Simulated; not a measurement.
# Ga4Ag8, a composed functional: a self-consistent calculation at fixed positions

Program: an electronic-structure code (development build), plane waves with its own PAW datasets. The cell is a known structure type with other elements put in, at an estimated volume. It was generated, and needn't be a real material.

## Input

Lengths are in Å, energies in eV and positions fractional. Keys for the starting density, mixing and convergence are left out.

```yaml
crystal:
  lattice:
    - [3.261732, 0.0, 0.0]
    - [1.630866, -9.188213, 0.0]
    - [0.0, 0.0, -7.136249]
  atoms:
    - { symbol: Ga, position: [0.291, 0.418, 0.229] }
    - { symbol: Ga, position: [0.709, 0.582, 0.729] }
    - { symbol: Ag, position: [0.321, 0.358, 0.594] }
    - { symbol: Ag, position: [0.679, 0.642, 0.094] }
    - { symbol: Ag, position: [0.465, 0.07, 0.0] }
    - { symbol: Ag, position: [0.535, 0.93, 0.5] }
    - { symbol: Ga, position: [0.061, 0.878, 0.193] }
    - { symbol: Ga, position: [0.939, 0.122, 0.693] }
    - { symbol: Ag, position: [0.171, 0.658, 0.452] }
    - { symbol: Ag, position: [0.829, 0.342, 0.952] }
    - { symbol: Ag, position: [0.088, 0.824, 0.82] }
    - { symbol: Ag, position: [0.912, 0.176, 0.32] }
kpoints:
  mp_grid: { grid: [6, 2, 3], shift: [0.5, 0.0, 0.5] }
magnetization:
  spin_polarized: false
scf:
  occupations: { method: fermi_dirac, width: 0.039 }
  lower_state_search: "off"
hamiltonian:
  pseudopotentials: { kind: paw }
  xc: { exchange: r2scan, correlation: pbe }
basis:
  ecutwfc: 500
```

## Result

- Free energy: -75987.0482 eV per cell, -6332.2540 eV per atom (its zero depends on the PAW datasets)
- Energy extrapolated to zero smearing: -75987.0397 eV per cell
- Valence electrons: 204
- k-points at the start of the run: 12
- Spin: not polarised

Electrons near each atom are the smooth valence density's integral over a sphere (radii in Å: Ga 1.40, Ag 1.40). The spheres may overlap, only waves up to 11 Å⁻¹ are summed, and the values aren't ionic charges.

| Atom | Electrons |
|---|---|
| Ga 1 | 11.99 |
| Ga 2 | 11.99 |
| Ag 3 | 18.08 |
| Ag 4 | 18.08 |
| Ag 5 | 18.07 |
| Ag 6 | 18.07 |
| Ga 7 | 11.99 |
| Ga 8 | 11.99 |
| Ag 9 | 18.15 |
| Ag 10 | 18.15 |
| Ag 11 | 18.04 |
| Ag 12 | 18.04 |

Long-wave Fourier components of the smooth valence density, as the integral over the cell of the density times exp(-iG·r), in electrons:

| h k l | d, Å | Re | Im |
|---|---|---|---|
| 0 1 0 | 9.188 | 2.75 | 0.00 |
| 0 1 1 | 5.636 | -0.55 | -2.54 |
| 0 1 -1 | 5.636 | 0.55 | -2.54 |
| 0 2 0 | 4.594 | -6.13 | 0.00 |
| 0 2 1 | 3.863 | -8.77 | -1.32 |
| 0 2 -1 | 3.863 | 8.77 | -1.32 |
| 0 0 2 | 3.568 | 10.2 | -6.43 |
| 0 1 2 | 3.326 | 3.78 | 12.0 |
| 0 1 -2 | 3.326 | 3.78 | -12.0 |
| 1 0 0 | 3.212 | 10.5 | 0.00 |
| 1 1 0 | 3.212 | 10.5 | 0.00 |
| 0 3 0 | 3.063 | 16.7 | 0.00 |
| 1 0 1 | 2.929 | -5.61 | 23.8 |
| 1 0 -1 | 2.929 | 5.61 | 23.8 |

This state isn't known to be the ground state.
